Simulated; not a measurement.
# F6P2, r2SCAN: a self-consistent calculation at fixed positions

Program: an electronic-structure code (development build), plane waves with its own PAW datasets. The cell is a known structure type with other elements put in, at an estimated volume. It was generated, and needn't be a real material.

## Input

Lengths are in Å, energies in eV and positions fractional. Keys for the starting density, mixing and convergence are left out.

```yaml
crystal:
  lattice:
    - [2.122912, 3.676986, 0.0]
    - [-2.122912, 3.676986, 0.0]
    - [0.0, 0.0, 7.535496]
  atoms:
    - { symbol: F, position: [0.0, 0.0, 0.25] }
    - { symbol: F, position: [0.0, 0.0, 0.75] }
    - { symbol: F, position: [0.3333, 0.3334, 0.58062] }
    - { symbol: F, position: [0.6666, 0.6667, 0.08062] }
    - { symbol: F, position: [0.3333, 0.3334, 0.91938] }
    - { symbol: F, position: [0.6667, 0.6667, 0.41938] }
    - { symbol: P, position: [0.3333, 0.3334, 0.25] }
    - { symbol: P, position: [0.6666, 0.6667, 0.75] }
kpoints:
  mp_grid: { grid: [5, 5, 3], shift: [0.0, 0.0, 0.0] }
magnetization:
  spin_polarized: false
scf:
  occupations: { method: fermi_dirac }
  lower_state_search: "off"
hamiltonian:
  pseudopotentials: { kind: paw }
  xc: r2scan
basis:
  ecutwfc: 500
```

## Result

- Free energy: -6364.5902 eV per cell, -795.5738 eV per atom (its zero depends on the PAW datasets)
- Energy extrapolated to zero smearing: -6364.5901 eV per cell
- Valence electrons: 52
- k-points at the start of the run: 38
- Spin: not polarised

Electrons near each atom are the smooth valence density's integral over a sphere (radii in Å: F 0.96, P 1.39). The spheres may overlap, only waves up to 11 Å⁻¹ are summed, and the values aren't ionic charges.

| Atom | Electrons |
|---|---|
| F 1 | 6.54 |
| F 2 | 6.54 |
| F 3 | 6.54 |
| F 4 | 6.54 |
| F 5 | 6.54 |
| F 6 | 6.54 |
| P 7 | 3.07 |
| P 8 | 3.07 |

Long-wave Fourier components of the smooth valence density, as its integral over the cell times exp(-iG·r), in electrons:

| h k l | d, Å | Re | Im |
|---|---|---|---|
| 0 0 2 | 3.768 | -3.08 | 0.00 |
| 1 0 0 | 3.677 | -1.94 | 0.00 |
| 0 1 0 | 3.677 | -1.94 | 0.00 |
| 1 1 0 | 3.677 | -1.94 | 0.00 |
| 1 0 1 | 3.305 | 6.81 | 0.00 |
| 1 0 -1 | 3.305 | -6.82 | 0.00 |
| 0 1 1 | 3.305 | 6.81 | 0.00 |
| 0 1 -1 | 3.305 | -6.81 | 0.00 |
| 1 1 1 | 3.305 | -6.81 | 0.00 |
| 1 1 -1 | 3.305 | 6.81 | 0.00 |
| 0 1 2 | 2.631 | -14.4 | 0.00 |
| 0 1 -2 | 2.631 | -14.4 | 0.00 |
| 1 0 2 | 2.631 | -14.4 | 0.00 |
| 1 0 -2 | 2.631 | -14.4 | 0.00 |

This state isn't known to be the ground state.
